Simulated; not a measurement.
# Ca4Cd2As4, PBEsol with spin-orbit coupling: a self-consistent calculation at fixed positions

Program: an electronic-structure code (development build), plane waves with its own PAW datasets. The cell is strained, with displaced atoms. It was generated, and needn't be a real material.

## Input

Lengths are in Å, energies in eV and positions fractional. Keys for the starting density, mixing and convergence are left out.

```yaml
crystal:
  lattice:
    - [4.320256, -0.074626, -0.073243]
    - [2.30282, -8.308852, 0.103469]
    - [0.121188, 0.121226, -7.279306]
  atoms:
    - { symbol: Ca, position: [0.23886, 0.40197, 0.423127] }
    - { symbol: Ca, position: [0.696498, 0.59678, 0.947977] }
    - { symbol: Ca, position: [0.467268, 0.068153, 0.755283] }
    - { symbol: Ca, position: [0.516571, 0.947031, 0.263902] }
    - { symbol: Cd, position: [0.057015, 0.809837, 0.635705] }
    - { symbol: Cd, position: [0.877222, 0.201335, 0.12182] }
    - { symbol: As, position: [0.03579, 0.865202, 0.970348] }
    - { symbol: As, position: [0.956941, 0.139516, 0.498005] }
    - { symbol: As, position: [0.315953, 0.365011, 0.010393] }
    - { symbol: As, position: [0.689515, 0.634838, 0.502934] }
kpoints:
  mp_grid: { grid: [4, 2, 3], shift: [0.5, 0.0, 0.0] }
magnetization:
  noncollinear: true
  spin_orbit: true
scf:
  occupations: { method: fermi_dirac }
hamiltonian:
  pseudopotentials: { kind: paw_fr }
  xc: pbesol
basis:
  ecutwfc: 420
```

## Result

- Free energy: -42809.7002 eV per cell, -4280.9700 eV per atom (its zero depends on the PAW datasets)
- Energy extrapolated to zero smearing: -42809.6998 eV per cell
- Valence electrons: 140
- k-points at the start of the run: 12
- Spin: spinor wavefunctions, with every site's spin moment under 0.01 μB

Electrons near each atom are the smooth valence density's integral over a sphere (radii in Å: Ca 1.40, Cd 1.40, As 1.40). The spheres may overlap, only waves up to 11 Å⁻¹ are summed, and the values aren't ionic charges.

| Atom | Electrons |
|---|---|
| Ca 1 | 8.47 |
| Ca 2 | 8.39 |
| Ca 3 | 8.48 |
| Ca 4 | 8.43 |
| Cd 5 | 18.87 |
| Cd 6 | 18.80 |
| As 7 | 14.15 |
| As 8 | 14.09 |
| As 9 | 14.11 |
| As 10 | 14.06 |

Long-wave Fourier components of the smooth valence density, as its integral over the cell times exp(-iG·r), in electrons:

| h k l | d, Å | Re | Im |
|---|---|---|---|
| 0 1 0 | 8.264 | 14.2 | -1.57 |
| 0 0 1 | 7.273 | 0.92 | 1.65 |
| 0 1 -1 | 5.556 | 23.2 | -18.4 |
| 0 1 1 | 5.369 | -25.2 | -10.7 |
| 1 1 0 | 4.213 | 14.0 | 3.30 |
| 1 0 0 | 4.141 | 24.8 | 5.13 |
| 0 2 0 | 4.132 | -16.5 | 0.91 |
| 1 1 1 | 3.686 | -7.00 | 12.5 |
| 1 0 1 | 3.665 | 3.83 | 0.34 |
| 0 2 -1 | 3.647 | 0.34 | 21.2 |
| 0 0 2 | 3.636 | 39.1 | -16.6 |
| 1 1 -1 | 3.607 | 17.6 | 9.25 |
| 0 2 1 | 3.541 | -2.52 | 18.9 |
| 1 0 -1 | 3.536 | -11.7 | -8.35 |

This state isn't known to be the ground state.
